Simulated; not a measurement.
# Rh4Sr2, r2SCAN: a self-consistent calculation at fixed positions

Program: an electronic-structure code (development build), plane waves with its own PAW datasets. The cell is strained, with displaced atoms. It was generated, and needn't be a real material.

## Input

Lengths are in Å, energies in eV and positions fractional. Keys for the starting density, mixing and convergence are left out.

```yaml
crystal:
  lattice:
    - [0.034283, 3.846732, 4.194721]
    - [3.911025, 0.087645, 4.141358]
    - [3.811093, 3.693438, 0.187577]
  atoms:
    - { symbol: Rh, position: [0.618881, 0.656274, 0.611287] }
    - { symbol: Rh, position: [0.106015, 0.616287, 0.65815] }
    - { symbol: Rh, position: [0.626407, 0.610211, 0.148112] }
    - { symbol: Rh, position: [0.6096, 0.092815, 0.643622] }
    - { symbol: Sr, position: [0.030446, 0.002386, 0.969174] }
    - { symbol: Sr, position: [0.293329, 0.216333, 0.220677] }
kpoints:
  mp_grid: { grid: [4, 4, 4], shift: [0.0, 0.0, 0.5] }
magnetization:
  spin_polarized: false
scf:
  occupations: { method: gaussian, width: 0.0184 }
  lower_state_search: "off"
hamiltonian:
  pseudopotentials: { kind: paw }
  xc: r2scan
basis:
  ecutwfc: 500
```

## Result

- Free energy: -32772.3599 eV per cell, -5462.0600 eV per atom (its zero depends on the PAW datasets)
- Energy extrapolated to zero smearing: -32772.3593 eV per cell
- Valence electrons: 88
- k-points at the start of the run: 32
- Spin: not polarised

Electrons near each atom are the smooth valence density's integral over a sphere (radii in Å: Rh 1.40, Sr 1.40). The spheres may overlap, only waves up to 11 Å⁻¹ are summed, and the values aren't ionic charges.

| Atom | Electrons |
|---|---|
| Rh 1 | 16.30 |
| Rh 2 | 16.26 |
| Rh 3 | 16.29 |
| Rh 4 | 16.33 |
| Sr 5 | 8.18 |
| Sr 6 | 8.23 |

Long-wave Fourier components of the smooth valence density, as the integral over the cell of the density times exp(-iG·r), in electrons:

| h k l | d, Å | Re | Im |
|---|---|---|---|
| 1 1 1 | 4.583 | -11.9 | -14.3 |
| 1 0 0 | 4.540 | -14.8 | 11.6 |
| 0 1 0 | 4.454 | -8.79 | 15.1 |
| 0 0 1 | 4.305 | -10.3 | 14.6 |
| 1 1 0 | 4.066 | -7.25 | -1.47 |
| 0 1 1 | 3.842 | -3.42 | -1.09 |
| 1 0 1 | 3.721 | 4.37 | 0.41 |
| 1 2 1 | 2.842 | 9.34 | 0.69 |
| 2 1 1 | 2.834 | 7.92 | 0.05 |
| 1 0 -1 | 2.745 | 7.78 | -6.29 |
| 1 -1 0 | 2.698 | 7.06 | -0.87 |
| 0 1 -1 | 2.664 | 7.72 | -6.21 |
| 1 1 2 | 2.648 | 7.33 | 2.07 |
| 2 2 1 | 2.483 | 17.7 | -13.9 |

This state isn't known to be the ground state.
